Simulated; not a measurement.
# Mn2Bi2, PBE +U with spin-orbit coupling: a self-consistent calculation at fixed positions

Program: an electronic-structure code (development build), plane waves with its own PAW datasets. The cell is strained, with displaced atoms. It was generated, and needn't be a real material.

## Input

Lengths are in Å, energies in eV and positions fractional. Keys for the starting density, mixing and convergence are left out.

```yaml
crystal:
  lattice:
    - [4.283283, 0.094285, 0.039919]
    - [-2.059988, 3.777602, -0.05133]
    - [0.056815, -0.051556, 6.252282]
  atoms:
    - { symbol: Mn, position: [0.024625, 0.025508, 0.979518], spin: 4.5, spin_axis: [0.99971, 0.02201, 0.00932] }
    - { symbol: Mn, position: [0.929594, 0.885243, 0.51232], spin: 4.5, spin_axis: [0.99971, 0.02201, 0.00932] }
    - { symbol: Bi, position: [0.245187, 0.608861, 0.258011] }
    - { symbol: Bi, position: [0.632109, 0.378867, 0.834855] }
kpoints:
  mp_grid: { grid: [5, 5, 3], shift: [0.5, 0.5, 0.0] }
magnetization:
  noncollinear: true
  spin_orbit: true
scf:
  occupations: { method: fermi_dirac }
hamiltonian:
  pseudopotentials: { kind: paw_fr }
  xc: pbe
  hubbard:
    projectors: all-electron-ortho-atomic
    sites: [{ species: Mn, l: d, u: 5.57, j: 0.55 }]
basis:
  ecutwfc: 420
```

## Result

- Free energy: -32669.6439 eV per cell, -8167.4110 eV per atom (its zero depends on the PAW datasets)
- Energy extrapolated to zero smearing: -32669.6162 eV per cell
- Valence electrons: 60
- k-points at the start of the run: 75
- Spin: spinor wavefunctions
- Total spin moment of the cell: about (2.6, 0.3, -8.2) μB

Electrons near each atom are the smooth valence density's integral over a sphere (radii in Å: Mn 1.40, Bi 1.40). The spheres may overlap, only waves up to 11 Å⁻¹ are summed, and the values aren't ionic charges. The spin moments are the program's own, under a smooth weight round each atom that overlaps its neighbours', so an atom can show some of a neighbour's spin and they needn't add up to the total.

| Atom | Electrons | Spin moment (x, y, z), μB |
|---|---|---|
| Mn 1 | 14.18 | 1.16, 0.14, -3.81 |
| Mn 2 | 13.83 | 1.34, 0.17, -3.95 |
| Bi 3 | 13.02 | -0.03, -0.01, 0.10 |
| Bi 4 | 13.12 | -0.02, 0.00, 0.07 |

Eigenvalues of the Hubbard occupation matrices (spin and orbital together):

- Mn 1 3d: 0.03 0.04 0.06 0.15 0.20 0.97 0.98 0.99 0.99 0.99
- Mn 2 3d: 0.02 0.03 0.04 0.09 0.14 0.98 0.99 0.99 1.00 1.00

Long-wave Fourier components of the smooth valence density, as the integral over the cell of the density times exp(-iG·r), in electrons:

| h k l | d, Å | Re | Im |
|---|---|---|---|
| 0 0 1 | 6.251 | 5.77 | 1.02 |
| 0 1 0 | 3.822 | 5.35 | 5.22 |
| 1 0 0 | 3.805 | 15.6 | 0.58 |
| 1 -1 0 | 3.667 | 15.9 | -5.44 |
| 0 1 -1 | 3.286 | -10.6 | -15.5 |
| 1 0 1 | 3.263 | -16.3 | -5.74 |
| 1 0 -1 | 3.239 | 12.1 | 0.52 |
| 0 1 1 | 3.236 | 9.89 | -8.80 |
| 1 -1 1 | 3.197 | 14.5 | 5.93 |
| 1 -1 -1 | 3.130 | -13.0 | -8.98 |
| 0 0 2 | 3.125 | 8.29 | 9.20 |
| 0 1 -2 | 2.440 | 17.4 | 5.68 |
| 1 0 2 | 2.425 | 15.8 | 3.72 |
| 1 -1 2 | 2.408 | 25.3 | -3.53 |

This state isn't known to be the ground state.
